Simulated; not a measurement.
# Li2Bi2, HSE06: a self-consistent calculation at fixed positions

Program: an electronic-structure code (development build), plane waves with its own PAW datasets. The cell is a known structure type with other elements put in, at an estimated volume. It was generated, and needn't be a real material.

## Input

Lengths are in Å, energies in eV and positions fractional. Keys for the starting density, mixing and convergence are left out.

```yaml
crystal:
  lattice:
    - [9.316405, 0.0, 0.0]
    - [0.0, 6.334492, 0.0]
    - [0.0, 0.0, 5.402437]
  atoms:
    - { symbol: Li, position: [0.0, 0.5, 0.683] }
    - { symbol: Li, position: [0.5, 0.0, 0.317] }
    - { symbol: Bi, position: [0.0, 0.0, 0.068] }
    - { symbol: Bi, position: [0.5, 0.5, 0.932] }
kpoints:
  mp_grid: { grid: [1, 2, 2], shift: [0, 0, 0] }
magnetization:
  spin_polarized: false
scf:
  occupations: { method: fermi_dirac }
hamiltonian:
  pseudopotentials: { kind: paw }
  xc: hse06
basis:
  ecutwfc: 420
```

## Result

The hybrid ran on the mesh above. Its free energy and density were then corrected to a 2×3×4 mesh, by adding the change that a PBE run showed between the two meshes.

- Free energy: -25204.9422 eV per cell, -6301.2356 eV per atom (its zero depends on the PAW datasets)
- Valence electrons: 36
- k-points at the start of the run: 4
- Spin: not polarised

Electrons near each atom are the smooth valence density's integral over a sphere (radii in Å: Li 1.40, Bi 1.40). The spheres may overlap, only waves up to 11 Å⁻¹ are summed, and the values aren't ionic charges.

| Atom | Electrons |
|---|---|
| Li 1 | 2.10 |
| Li 2 | 2.10 |
| Bi 3 | 12.63 |
| Bi 4 | 12.63 |

Long-wave Fourier components of the smooth valence density, as its integral over the cell times exp(-iG·r), in electrons:

| h k l | d, Å | Re | Im |
|---|---|---|---|
| 0 0 1 | 5.402 | 20.3 | 0.00 |
| 1 1 0 | 5.238 | 19.3 | 0.00 |
| 1 -1 0 | 5.238 | 19.3 | 0.00 |
| 1 0 1 | 4.673 | 0.00 | -5.46 |
| 1 0 -1 | 4.673 | 0.00 | 5.46 |
| 2 0 0 | 4.658 | 26.5 | 0.00 |
| 0 1 1 | 4.111 | 0.00 | -12.0 |
| 0 1 -1 | 4.111 | 0.00 | 12.0 |
| 1 1 1 | 3.761 | 18.9 | 0.00 |
| 1 1 -1 | 3.761 | 18.9 | 0.00 |
| 1 -1 1 | 3.761 | 18.9 | 0.00 |
| 1 -1 -1 | 3.761 | 18.9 | 0.00 |
| 2 0 1 | 3.528 | 15.3 | 0.00 |
| 2 0 -1 | 3.528 | 15.3 | 0.00 |

This state isn't known to be the ground state.
